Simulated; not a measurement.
# Sb2Y2Rh2, PBE: a self-consistent calculation at fixed positions

Program: an electronic-structure code (development build), plane waves with its own PAW datasets. The cell is a known structure type with other elements put in, at an estimated volume. It was generated, and needn't be a real material.

## Input

Lengths are in Å, energies in eV and positions fractional. Keys for the starting density, mixing and convergence are left out.

```yaml
crystal:
  lattice:
    - [4.520315, 0.0, 0.0]
    - [-2.260158, 3.914711, 0.0]
    - [0.0, 0.0, 7.954827]
  atoms:
    - { symbol: Sb, position: [0.3333, 0.6667, 0.775] }
    - { symbol: Sb, position: [0.6666, 0.3333, 0.275] }
    - { symbol: "Y", position: [0.0, 0.0, 0.0] }
    - { symbol: "Y", position: [0.0, 0.0, 0.5] }
    - { symbol: Rh, position: [0.3333, 0.6667, 0.234] }
    - { symbol: Rh, position: [0.6666, 0.3333, 0.734] }
kpoints:
  mp_grid: { grid: [5, 5, 3], shift: [0.0, 0.0, 0.0] }
magnetization:
  spin_polarized: false
scf:
  occupations: { method: fermi_dirac }
  lower_state_search: "off"
hamiltonian:
  pseudopotentials: { kind: paw }
  xc: pbe
basis:
  ecutwfc: 420
```

## Result

- Free energy: -33477.3584 eV per cell, -5579.5597 eV per atom (its zero depends on the PAW datasets)
- Energy extrapolated to zero smearing: -33477.2637 eV per cell
- Valence electrons: 86
- k-points at the start of the run: 24
- Spin: not polarised

Electrons near each atom are the smooth valence density's integral over a sphere (radii in Å: Sb 1.40, Y 1.40, Rh 1.40). The spheres may overlap, only waves up to 11 Å⁻¹ are summed, and the values aren't ionic charges.

| Atom | Electrons |
|---|---|
| Sb 1 | 13.30 |
| Sb 2 | 13.30 |
| Y 3 | 8.77 |
| Y 4 | 8.77 |
| Rh 5 | 16.29 |
| Rh 6 | 16.29 |

Long-wave Fourier components of the smooth valence density, as its integral over the cell times exp(-iG·r), in electrons:

| h k l | d, Å | Re | Im |
|---|---|---|---|
| 0 0 2 | 3.977 | -32.3 | 1.54 |
| 0 1 0 | 3.915 | -10.2 | 0.00 |
| 1 0 0 | 3.915 | -10.2 | -0.01 |
| 1 -1 0 | 3.915 | -10.2 | -0.01 |
| 0 1 1 | 3.512 | 3.74 | 4.83 |
| 0 1 -1 | 3.512 | -3.74 | 4.83 |
| 1 0 1 | 3.512 | -3.73 | -4.83 |
| 1 0 -1 | 3.512 | 3.74 | -4.83 |
| 1 -1 1 | 3.512 | 3.73 | 4.83 |
| 1 -1 -1 | 3.512 | -3.74 | 4.83 |
| 0 1 2 | 2.790 | 27.3 | -0.59 |
| 0 1 -2 | 2.790 | 27.3 | 0.59 |
| 1 0 2 | 2.790 | 27.3 | -0.58 |
| 1 0 -2 | 2.790 | 27.3 | 0.60 |

This state isn't known to be the ground state.
